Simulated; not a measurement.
# CaS2Au, a composed functional: a self-consistent calculation at fixed positions

Program: an electronic-structure code (development build), plane waves with its own PAW datasets. The cell is a known structure type with other elements put in, at an estimated volume. It was generated, and needn't be a real material.

## Input

Lengths are in Å, energies in eV and positions fractional. Keys for the starting density, mixing and convergence are left out.

```yaml
crystal:
  lattice:
    - [3.771701, 0.0, 0.0]
    - [-1.88585, 3.266395, 0.0]
    - [-1.88585, 1.088798, 6.819916]
  atoms:
    - { symbol: Ca, position: [0.5, 0.5, 0.5] }
    - { symbol: S, position: [0.2329, 0.7671, 0.6987] }
    - { symbol: S, position: [0.7671, 0.2329, 0.3013] }
    - { symbol: Au, position: [0.0, 0.0, 0.0] }
kpoints:
  mp_grid: { grid: [6, 6, 3], shift: [0.0, 0.0, 0.5] }
magnetization:
  spin_polarized: false
scf:
  occupations: { method: methfessel_paxton, width: 0.0177 }
  lower_state_search: "off"
hamiltonian:
  pseudopotentials: { kind: paw }
  xc: { exchange: slater, correlation: pbe }
basis:
  ecutwfc: 420
```

## Result

- Free energy: -16230.1825 eV per cell, -4057.5456 eV per atom (its zero depends on the PAW datasets)
- Energy extrapolated to zero smearing: -16230.1825 eV per cell
- Valence electrons: 41
- k-points at the start of the run: 34
- Spin: not polarised

Electrons near each atom are the smooth valence density's integral over a sphere (radii in Å: Ca 1.40, S 1.32, Au 1.40). The spheres may overlap, only waves up to 11 Å⁻¹ are summed, and the values aren't ionic charges.

| Atom | Electrons |
|---|---|
| Ca 1 | 8.90 |
| S 2 | 5.19 |
| S 3 | 5.19 |
| Au 4 | 17.43 |

Long-wave Fourier components of the smooth valence density, as its integral over the cell times exp(-iG·r), in electrons:

| h k l | d, Å | Re | Im |
|---|---|---|---|
| 0 0 1 | 6.820 | 5.21 | 0.00 |
| 0 0 2 | 3.410 | 14.2 | 0.00 |
| 1 0 0 | 3.225 | 7.03 | 0.00 |
| 1 -1 -1 | 3.225 | 7.02 | 0.00 |
| 0 1 0 | 3.225 | 7.03 | 0.00 |
| 1 0 -1 | 3.112 | 12.5 | 0.00 |
| 1 -1 0 | 3.112 | 12.5 | 0.00 |
| 0 1 1 | 3.112 | 12.5 | 0.00 |
| 1 0 1 | 2.753 | 19.9 | 0.00 |
| 1 -1 -2 | 2.753 | 19.8 | 0.00 |
| 0 1 -1 | 2.753 | 19.9 | 0.00 |
| 1 0 -2 | 2.553 | 7.02 | 0.00 |
| 1 -1 1 | 2.553 | 7.03 | 0.00 |
| 0 1 2 | 2.553 | 7.02 | 0.00 |

This state isn't known to be the ground state.
